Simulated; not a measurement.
# Mo3B4Co4, PBE: a self-consistent calculation at fixed positions

Program: an electronic-structure code (development build), plane waves with its own PAW datasets. The cell is a crystal's, with a point defect. It was generated, and needn't be a real material.

## Input

Lengths are in Å, energies in eV and positions fractional. Keys for the starting density, mixing and convergence are left out.

```yaml
crystal:
  lattice:
    - [5.516582, -0.034315, -0.006426]
    - [-0.019318, 3.113183, 0.003833]
    - [-0.007426, 0.007867, 6.389332]
  atoms:
    - { symbol: Mo, position: [0.051854, 0.274234, 0.156561] }
    - { symbol: Mo, position: [0.491846, 0.781062, 0.650763] }
    - { symbol: Mo, position: [0.528472, 0.220949, 0.343625] }
    - { symbol: B, position: [0.254532, 0.2518, 0.858306] }
    - { symbol: B, position: [0.252729, 0.747065, 0.351171] }
    - { symbol: B, position: [0.786777, 0.272386, 0.629294] }
    - { symbol: B, position: [0.732733, 0.74146, 0.111253] }
    - { symbol: Co, position: [0.15964, 0.246417, 0.539121] }
    - { symbol: Co, position: [0.402993, 0.779409, 0.044838] }
    - { symbol: Co, position: [0.657574, 0.257904, 0.939457] }
    - { symbol: Co, position: [0.864796, 0.722813, 0.435781] }
kpoints:
  mp_grid: { grid: [3, 6, 3], shift: [0.0, 0.5, 0.5] }
magnetization:
  spin_polarized: false
scf:
  occupations: { method: gaussian, width: 0.02 }
  lower_state_search: "off"
hamiltonian:
  pseudopotentials: { kind: paw }
  xc: pbe
basis:
  ecutwfc: 420
```

## Result

- Free energy: -35995.1455 eV per cell, -3272.2860 eV per atom (its zero depends on the PAW datasets)
- Energy extrapolated to zero smearing: -35995.1446 eV per cell
- Valence electrons: 122
- k-points at the start of the run: 27
- Spin: not polarised

Electrons near each atom are the smooth valence density's integral over a sphere (radii in Å: Mo 1.40, B 1.15, Co 1.39). The spheres may overlap, only waves up to 11 Å⁻¹ are summed, and the values aren't ionic charges.

| Atom | Electrons |
|---|---|
| Mo 1 | 13.09 |
| Mo 2 | 13.39 |
| Mo 3 | 13.56 |
| B 4 | 2.92 |
| B 5 | 3.53 |
| B 6 | 3.19 |
| B 7 | 3.43 |
| Co 8 | 17.84 |
| Co 9 | 18.09 |
| Co 10 | 17.86 |
| Co 11 | 17.84 |

Long-wave Fourier components of the smooth valence density, as its integral over the cell times exp(-iG·r), in electrons:

| h k l | d, Å | Re | Im |
|---|---|---|---|
| 0 0 1 | 6.389 | -6.83 | -11.0 |
| 1 0 0 | 5.516 | -14.4 | 0.33 |
| 1 0 -1 | 4.180 | -18.2 | 11.6 |
| 1 0 1 | 4.171 | -19.3 | -6.10 |
| 0 0 2 | 3.195 | 31.4 | -2.54 |
| 0 1 0 | 3.113 | 1.31 | -8.18 |
| 0 1 1 | 2.801 | 2.81 | -1.87 |
| 0 1 -1 | 2.796 | -0.50 | -3.72 |
| 1 0 -2 | 2.767 | 21.0 | 2.68 |
| 1 0 2 | 2.762 | -20.6 | -2.53 |
| 2 0 0 | 2.758 | 7.21 | -4.34 |
| 1 -1 0 | 2.726 | -3.47 | 5.35 |
| 1 1 0 | 2.697 | -9.18 | -11.7 |
| 2 0 -1 | 2.534 | -6.53 | 5.69 |

This state isn't known to be the ground state.
